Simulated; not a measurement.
# Mo2O7Cl2Fe2, a composed functional: a self-consistent calculation at fixed positions

Program: an electronic-structure code (development build), plane waves with its own PAW datasets. The cell is a crystal's, with a point defect. It was generated, and needn't be a real material.

## Input

Lengths are in Å, energies in eV and positions fractional. Keys for the starting density, mixing and convergence are left out.

```yaml
crystal:
  lattice:
    - [6.641184, -0.052031, 0.095434]
    - [-0.052031, 6.651023, -0.102607]
    - [0.072646, -0.078107, 5.129311]
  atoms:
    - { symbol: Mo, position: [0.757478, 0.253321, 0.99659] }
    - { symbol: Mo, position: [0.250733, 0.751887, 0.000444] }
    - { symbol: O, position: [0.255033, 0.959841, 0.211643] }
    - { symbol: O, position: [0.531405, 0.250863, 0.204756] }
    - { symbol: O, position: [0.254457, 0.546817, 0.208965] }
    - { symbol: O, position: [0.95956, 0.247763, 0.201832] }
    - { symbol: O, position: [0.758401, 0.049972, 0.803395] }
    - { symbol: O, position: [0.036767, 0.743825, 0.792857] }
    - { symbol: O, position: [0.461387, 0.746916, 0.787287] }
    - { symbol: Cl, position: [0.2558, 0.244739, 0.704886] }
    - { symbol: Cl, position: [0.744342, 0.747322, 0.296613] }
    - { symbol: Fe, position: [0.253118, 0.247434, 0.265672] }
    - { symbol: Fe, position: [0.75548, 0.745577, 0.726688] }
kpoints:
  mp_grid: { grid: [3, 3, 4], shift: [0.0, 0.5, 0.0] }
magnetization:
  spin_polarized: false
scf:
  occupations: { method: gaussian, width: 0.0113 }
  lower_state_search: "off"
hamiltonian:
  pseudopotentials: { kind: paw }
  xc: { exchange: r2scan, correlation: pbe }
basis:
  ecutwfc: 500
```

## Result

- Free energy: -25049.9319 eV per cell, -1926.9178 eV per atom (its zero depends on the PAW datasets)
- Energy extrapolated to zero smearing: -25049.9312 eV per cell
- Valence electrons: 116
- k-points at the start of the run: 19
- Spin: not polarised

Electrons near each atom are the smooth valence density's integral over a sphere (radii in Å: Mo 1.40, O 0.95, Cl 1.28, Fe 1.40). The spheres may overlap, only waves up to 11 Å⁻¹ are summed, and the values aren't ionic charges.

| Atom | Electrons |
|---|---|
| Mo 1 | 14.09 |
| Mo 2 | 14.42 |
| O 3 | 5.84 |
| O 4 | 5.74 |
| O 5 | 5.78 |
| O 6 | 5.79 |
| O 7 | 5.87 |
| O 8 | 5.78 |
| O 9 | 5.80 |
| Cl 10 | 6.25 |
| Cl 11 | 6.25 |
| Fe 12 | 16.03 |
| Fe 13 | 15.67 |

Long-wave Fourier components of the smooth valence density, as its integral over the cell times exp(-iG·r), in electrons:

| h k l | d, Å | Re | Im |
|---|---|---|---|
| 0 1 0 | 6.648 | 5.10 | 1.47 |
| 1 0 0 | 6.639 | 0.15 | -6.11 |
| 0 0 1 | 5.126 | 25.2 | -5.32 |
| 1 -1 0 | 4.733 | 7.67 | 3.92 |
| 1 1 0 | 4.663 | -7.21 | 4.19 |
| 0 1 -1 | 4.120 | 33.3 | -4.92 |
| 1 0 1 | 4.114 | -26.0 | -0.09 |
| 1 0 -1 | 4.003 | 27.3 | -2.74 |
| 0 1 1 | 4.001 | -30.2 | 2.98 |
| 1 -1 1 | 3.552 | -29.1 | 2.94 |
| 1 1 -1 | 3.452 | 29.3 | 1.85 |
| 1 1 1 | 3.447 | 20.1 | 0.17 |
| 1 -1 -1 | 3.407 | -20.4 | 0.99 |
| 0 2 0 | 3.324 | -55.1 | -4.83 |

This state isn't known to be the ground state.
